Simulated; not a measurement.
# Sm2As2, PBE: a self-consistent calculation at fixed positions

Program: an electronic-structure code (development build), plane waves with its own PAW datasets. The cell is disordered. It was generated, and needn't be a real material.

## Input

Lengths are in Å, energies in eV and positions fractional. Keys for the starting density, mixing and convergence are left out.

```yaml
crystal:
  lattice:
    - [5.717675, 0.243222, -0.400554]
    - [-0.319402, 4.337894, -0.437477]
    - [-0.537736, -0.284723, 4.629474]
  atoms:
    - { symbol: Sm, position: [0.534493, 0.036725, 0.164735] }
    - { symbol: Sm, position: [0.860914, 0.633125, 0.681985] }
    - { symbol: As, position: [0.358126, 0.421778, 0.691453] }
    - { symbol: As, position: [0.048138, 0.277887, 0.174642] }
kpoints:
  mp_grid: { grid: [3, 4, 4], shift: [0.0, 0.0, 0.5] }
magnetization:
  spin_polarized: false
scf:
  occupations: { method: fermi_dirac }
  lower_state_search: "off"
hamiltonian:
  pseudopotentials: { kind: paw }
  xc: pbe
basis:
  ecutwfc: 420
```

## Result

- Free energy: -26195.3794 eV per cell, -6548.8449 eV per atom (its zero depends on the PAW datasets)
- Energy extrapolated to zero smearing: -26194.6090 eV per cell
- Valence electrons: 62
- k-points at the start of the run: 24
- Spin: not polarised

Electrons near each atom are the smooth valence density's integral over a sphere (radii in Å: Sm 1.40, As 1.40). The spheres may overlap, only waves up to 11 Å⁻¹ are summed, and the values aren't ionic charges.

| Atom | Electrons |
|---|---|
| Sm 1 | 13.70 |
| Sm 2 | 13.71 |
| As 3 | 14.02 |
| As 4 | 14.01 |

Long-wave Fourier components of the smooth valence density, as its integral over the cell times exp(-iG·r), in electrons:

| h k l | d, Å | Re | Im |
|---|---|---|---|
| 1 0 0 | 5.628 | -0.03 | -1.49 |
| 0 0 1 | 4.529 | 2.36 | 1.15 |
| 0 1 0 | 4.315 | -9.47 | -12.0 |
| 1 0 -1 | 3.916 | -0.35 | 1.03 |
| 1 -1 0 | 3.517 | 3.01 | 5.26 |
| 0 1 -1 | 3.405 | 23.3 | 14.2 |
| 1 1 0 | 3.339 | -21.0 | 4.74 |
| 1 0 1 | 3.237 | 0.08 | -2.48 |
| 1 1 -1 | 3.056 | 10.5 | -10.3 |
| 0 1 1 | 2.903 | -2.79 | -25.1 |
| 2 0 0 | 2.814 | 11.9 | 8.56 |
| 1 -1 1 | 2.790 | 4.94 | 21.3 |
| 1 -1 -1 | 2.766 | -19.1 | -8.75 |
| 2 0 -1 | 2.628 | 30.5 | 5.29 |

This state isn't known to be the ground state.
